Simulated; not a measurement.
# Cl8Na2Bi3, a composed functional: a self-consistent calculation at fixed positions

Program: an electronic-structure code (development build), plane waves with its own PAW datasets. The cell is a known structure type with other elements put in, then strained and with its atoms displaced. It was generated, and needn't be a real material.

## Input

Lengths are in Å, energies in eV and positions fractional. Keys for the starting density, mixing and convergence are left out.

```yaml
crystal:
  lattice:
    - [3.8048, 6.643763, -0.004144]
    - [-3.80018, 6.641096, -0.005026]
    - [-0.00076, -4.432968, 6.708006]
  atoms:
    - { symbol: Cl, position: [0.115182, 0.562102, 0.788842] }
    - { symbol: Cl, position: [0.099409, 0.090323, 0.766443] }
    - { symbol: Cl, position: [0.603302, 0.098603, 0.782678] }
    - { symbol: Cl, position: [0.880308, 0.431196, 0.227295] }
    - { symbol: Cl, position: [0.439354, 0.894599, 0.225283] }
    - { symbol: Cl, position: [0.919554, 0.917819, 0.244248] }
    - { symbol: Na, position: [0.158337, 0.149016, 0.457169] }
    - { symbol: Na, position: [0.832016, 0.867979, 0.528473] }
    - { symbol: Cl, position: [0.386359, 0.431932, 0.206719] }
    - { symbol: Cl, position: [0.614708, 0.586245, 0.779154] }
    - { symbol: Bi, position: [0.511346, 0.48607, 0.00327] }
    - { symbol: Bi, position: [0.995922, 0.512749, 0.996275] }
    - { symbol: Bi, position: [0.496726, 0.020971, 0.995595] }
kpoints:
  mp_grid: { grid: [3, 3, 3], shift: [0.5, 0.5, 0.0] }
magnetization:
  spin_polarized: false
scf:
  occupations: { method: fermi_dirac }
  lower_state_search: "off"
hamiltonian:
  pseudopotentials: { kind: paw }
  xc: { exchange: { pbe: 0.21, rpw86: 0.79 }, correlation: pbe }
basis:
  ecutwfc: 420
```

## Result

- Free energy: -49120.1965 eV per cell, -3778.4767 eV per atom (its zero depends on the PAW datasets)
- Energy extrapolated to zero smearing: -49120.0924 eV per cell
- Valence electrons: 119
- k-points at the start of the run: 14
- Spin: not polarised

Electrons near each atom are the smooth valence density's integral over a sphere (radii in Å: Cl 1.28, Na 1.40, Bi 1.40). The spheres may overlap, only waves up to 11 Å⁻¹ are summed, and the values aren't ionic charges.

| Atom | Electrons |
|---|---|
| Cl 1 | 6.33 |
| Cl 2 | 6.26 |
| Cl 3 | 6.32 |
| Cl 4 | 6.31 |
| Cl 5 | 6.27 |
| Cl 6 | 6.26 |
| Na 7 | 8.22 |
| Na 8 | 8.23 |
| Cl 9 | 6.36 |
| Cl 10 | 6.29 |
| Bi 11 | 12.92 |
| Bi 12 | 12.88 |
| Bi 13 | 12.80 |

Long-wave Fourier components of the smooth valence density, as its integral over the cell times exp(-iG·r), in electrons:

| h k l | d, Å | Re | Im |
|---|---|---|---|
| 0 0 1 | 6.705 | 30.5 | -0.46 |
| 1 1 -1 | 6.310 | -4.38 | 4.07 |
| 1 0 0 | 6.272 | -4.46 | 2.18 |
| 0 1 0 | 6.268 | -3.88 | -1.94 |
| 1 1 0 | 5.539 | -17.0 | 1.91 |
| 1 0 -1 | 5.520 | -19.1 | -0.09 |
| 0 1 -1 | 5.519 | -23.8 | -1.60 |
| 1 1 -2 | 4.012 | -18.9 | 6.11 |
| 1 0 1 | 3.999 | -20.5 | -0.07 |
| 0 1 1 | 3.998 | -20.8 | -1.23 |
| 2 1 -1 | 3.828 | 4.52 | 2.14 |
| 1 2 -1 | 3.826 | 4.71 | -4.17 |
| 1 -1 0 | 3.803 | 4.95 | -1.15 |
| 1 1 1 | 3.439 | -7.55 | 1.25 |

This state isn't known to be the ground state.
